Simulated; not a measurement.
# P2Sr2Ag2, PBE: a self-consistent calculation at fixed positions

Program: an electronic-structure code (development build), plane waves with its own PAW datasets. The cell is a slab in vacuum. It was generated, and needn't be a real material.

## Input

Lengths are in Å, energies in eV and positions fractional. Keys for the starting density, mixing and convergence are left out.

```yaml
crystal:
  lattice:
    - [7.520484, 0.0, 0.0]
    - [-3.885646, -8.486378, 0.0]
    - [0.0, 0.0, 12.094945]
  atoms:
    - { symbol: P, position: [0.971445, 0.201712, 0.105249] }
    - { symbol: P, position: [0.395627, 0.750921, 0.021874] }
    - { symbol: Sr, position: [0.195803, 0.984705, 0.057089] }
    - { symbol: Sr, position: [0.447587, 0.434829, 0.164087] }
    - { symbol: Ag, position: [0.738026, 0.705849, 0.033976] }
    - { symbol: Ag, position: [0.640927, 0.216449, 0.135787] }
kpoints:
  mp_grid: { grid: [3, 2, 1], shift: [0.0, 0.0, 0.0] }
magnetization:
  spin_polarized: false
scf:
  occupations: { method: fermi_dirac }
  lower_state_search: "off"
hamiltonian:
  pseudopotentials: { kind: paw }
  xc: pbe
basis:
  ecutwfc: 420
```

## Result

- Free energy: -23776.1772 eV per cell, -3962.6962 eV per atom (its zero depends on the PAW datasets)
- Energy extrapolated to zero smearing: -23775.9969 eV per cell
- Valence electrons: 68
- k-points at the start of the run: 4
- Spin: not polarised

Electrons near each atom are the smooth valence density's integral over a sphere (radii in Å: P 1.39, Sr 1.40, Ag 1.40). The spheres may overlap, only waves up to 11 Å⁻¹ are summed, and the values aren't ionic charges.

| Atom | Electrons |
|---|---|
| P 1 | 4.06 |
| P 2 | 3.97 |
| Sr 3 | 7.95 |
| Sr 4 | 7.96 |
| Ag 5 | 17.90 |
| Ag 6 | 17.97 |

Long-wave Fourier components of the smooth valence density, as the integral over the cell of the density times exp(-iG·r), in electrons:

| h k l | d, Å | Re | Im |
|---|---|---|---|
| 0 0 1 | 12.095 | 52.3 | -32.6 |
| 0 1 0 | 8.486 | 0.96 | -2.77 |
| 0 1 1 | 6.947 | -11.5 | 6.04 |
| 0 1 -1 | 6.947 | 16.2 | 4.40 |
| 1 -1 0 | 6.913 | 9.24 | -12.1 |
| 1 0 0 | 6.838 | -16.4 | 18.9 |
| 0 0 2 | 6.048 | 20.2 | -41.1 |
| 1 -1 1 | 6.002 | 3.05 | -8.58 |
| 1 -1 -1 | 6.002 | 16.8 | -10.0 |
| 1 0 1 | 5.952 | -0.85 | 26.9 |
| 1 0 -1 | 5.952 | -18.6 | 3.70 |
| 0 1 2 | 4.925 | -9.60 | 19.2 |
| 0 1 -2 | 4.925 | 17.5 | 22.0 |
| 1 -2 0 | 4.553 | -8.16 | -28.9 |

This state isn't known to be the ground state.
